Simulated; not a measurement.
# Ni2Se2N, a composed functional: a self-consistent calculation at fixed positions

Program: an electronic-structure code (development build), plane waves with its own PAW datasets. The cell is a known structure type with other elements put in, at an estimated volume. It was generated, and needn't be a real material.

## Input

Lengths are in Å, energies in eV and positions fractional. Keys for the starting density, mixing and convergence are left out.

```yaml
crystal:
  lattice:
    - [0.0, 3.630405, 0.0]
    - [3.630405, 0.0, 0.0]
    - [1.815203, 1.815203, -6.296396]
  atoms:
    - { symbol: Ni, position: [0.75, 0.25, 0.5] }
    - { symbol: Ni, position: [0.25, 0.75, 0.5] }
    - { symbol: Se, position: [0.36, 0.36, 0.28] }
    - { symbol: Se, position: [0.64, 0.64, 0.72] }
    - { symbol: "N", position: [0.0, 0.0, 0.0] }
kpoints:
  mp_grid: { grid: [5, 5, 3], shift: [0.0, 0.0, 0.0] }
magnetization:
  spin_polarized: false
scf:
  occupations: { method: cold, width: 0.0158 }
  lower_state_search: "off"
hamiltonian:
  pseudopotentials: { kind: paw }
  xc: { exchange: r2scan, correlation: pbe }
basis:
  ecutwfc: 500
```

## Result

- Free energy: -23023.5741 eV per cell, -4604.7148 eV per atom (its zero depends on the PAW datasets)
- Energy extrapolated to zero smearing: -23023.5740 eV per cell
- Valence electrons: 73
- k-points at the start of the run: 24
- Spin: not polarised

Electrons near each atom are the smooth valence density's integral over a sphere (radii in Å: Ni 1.38, Se 1.40, N 1.02). The spheres may overlap, only waves up to 11 Å⁻¹ are summed, and the values aren't ionic charges.

| Atom | Electrons |
|---|---|
| Ni 1 | 18.18 |
| Ni 2 | 18.18 |
| Se 3 | 15.20 |
| Se 4 | 15.20 |
| N 5 | 4.15 |

Long-wave Fourier components of the smooth valence density, as its integral over the cell times exp(-iG·r), in electrons:

| h k l | d, Å | Re | Im |
|---|---|---|---|
| 0 0 1 | 6.296 | -34.2 | 0.00 |
| 0 1 0 | 3.488 | -11.3 | 0.00 |
| 0 1 1 | 3.488 | -11.3 | 0.00 |
| 1 0 0 | 3.488 | -11.3 | 0.00 |
| 1 0 1 | 3.488 | -11.3 | 0.00 |
| 0 0 2 | 3.148 | 10.5 | 0.00 |
| 0 1 2 | 2.746 | 20.8 | 0.00 |
| 0 1 -1 | 2.746 | 20.9 | 0.00 |
| 1 0 2 | 2.746 | 20.8 | 0.00 |
| 1 0 -1 | 2.746 | 20.9 | 0.00 |
| 1 1 1 | 2.567 | -2.90 | 0.00 |
| 1 -1 0 | 2.567 | -2.88 | 0.00 |
| 1 -1 1 | 2.377 | 22.9 | 0.00 |
| 1 -1 -1 | 2.377 | 22.9 | 0.00 |

This state isn't known to be the ground state.
